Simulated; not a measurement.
# Se2Y2, a composed functional: a self-consistent calculation at fixed positions

Program: an electronic-structure code (development build), plane waves with its own PAW datasets. The cell is strained, with displaced atoms. It was generated, and needn't be a real material.

## Input

Lengths are in Å, energies in eV and positions fractional. Keys for the starting density, mixing and convergence are left out.

```yaml
crystal:
  lattice:
    - [-2.867855, 0.092179, 2.820149]
    - [2.837657, -0.017213, 2.789951]
    - [-0.109392, 5.844911, 0.074966]
  atoms:
    - { symbol: Se, position: [0.018559, 0.044723, 0.985562] }
    - { symbol: Se, position: [0.468662, 0.489625, 0.529928] }
    - { symbol: "Y", position: [0.975336, 0.006409, 0.51908] }
    - { symbol: "Y", position: [0.578162, 0.484891, 0.976681] }
kpoints:
  mp_grid: { grid: [5, 5, 3], shift: [0.0, 0.0, 0.0] }
magnetization:
  spin_polarized: false
scf:
  occupations: { method: cold, width: 0.2445 }
  lower_state_search: "off"
hamiltonian:
  pseudopotentials: { kind: paw }
  xc: { exchange: { rpbe: 0.78, b88: 0.22 }, correlation: pbe }
basis:
  ecutwfc: 420
```

## Result

- Free energy: -18672.3973 eV per cell, -4668.0993 eV per atom (its zero depends on the PAW datasets)
- Energy extrapolated to zero smearing: -18672.3887 eV per cell
- Valence electrons: 54
- k-points at the start of the run: 38
- Spin: not polarised

Electrons near each atom are the smooth valence density's integral over a sphere (radii in Å: Se 1.40, Y 1.40). The spheres may overlap, only waves up to 11 Å⁻¹ are summed, and the values aren't ionic charges.

| Atom | Electrons |
|---|---|
| Se 1 | 15.32 |
| Se 2 | 15.28 |
| Y 3 | 8.96 |
| Y 4 | 9.09 |

Long-wave Fourier components of the smooth valence density, as its integral over the cell times exp(-iG·r), in electrons:

| h k l | d, Å | Re | Im |
|---|---|---|---|
| 0 0 1 | 5.840 | 0.17 | 6.33 |
| 1 0 0 | 4.019 | 0.90 | 0.42 |
| 0 1 0 | 3.979 | -0.47 | -5.33 |
| 1 0 1 | 3.383 | 11.9 | 1.64 |
| 0 1 -1 | 3.300 | 10.4 | -1.48 |
| 0 1 1 | 3.276 | 11.5 | -4.09 |
| 1 0 -1 | 3.243 | 11.8 | 3.84 |
| 0 0 2 | 2.920 | 30.4 | -1.73 |
| 1 -1 0 | 2.851 | 29.8 | 1.33 |
| 1 1 0 | 2.804 | 28.9 | -2.66 |
| 1 -1 1 | 2.601 | -0.72 | 0.91 |
| 1 1 1 | 2.554 | -0.52 | -4.62 |
| 1 -1 -1 | 2.525 | -0.41 | -6.48 |
| 1 1 -1 | 2.503 | -0.62 | -11.8 |

This state isn't known to be the ground state.
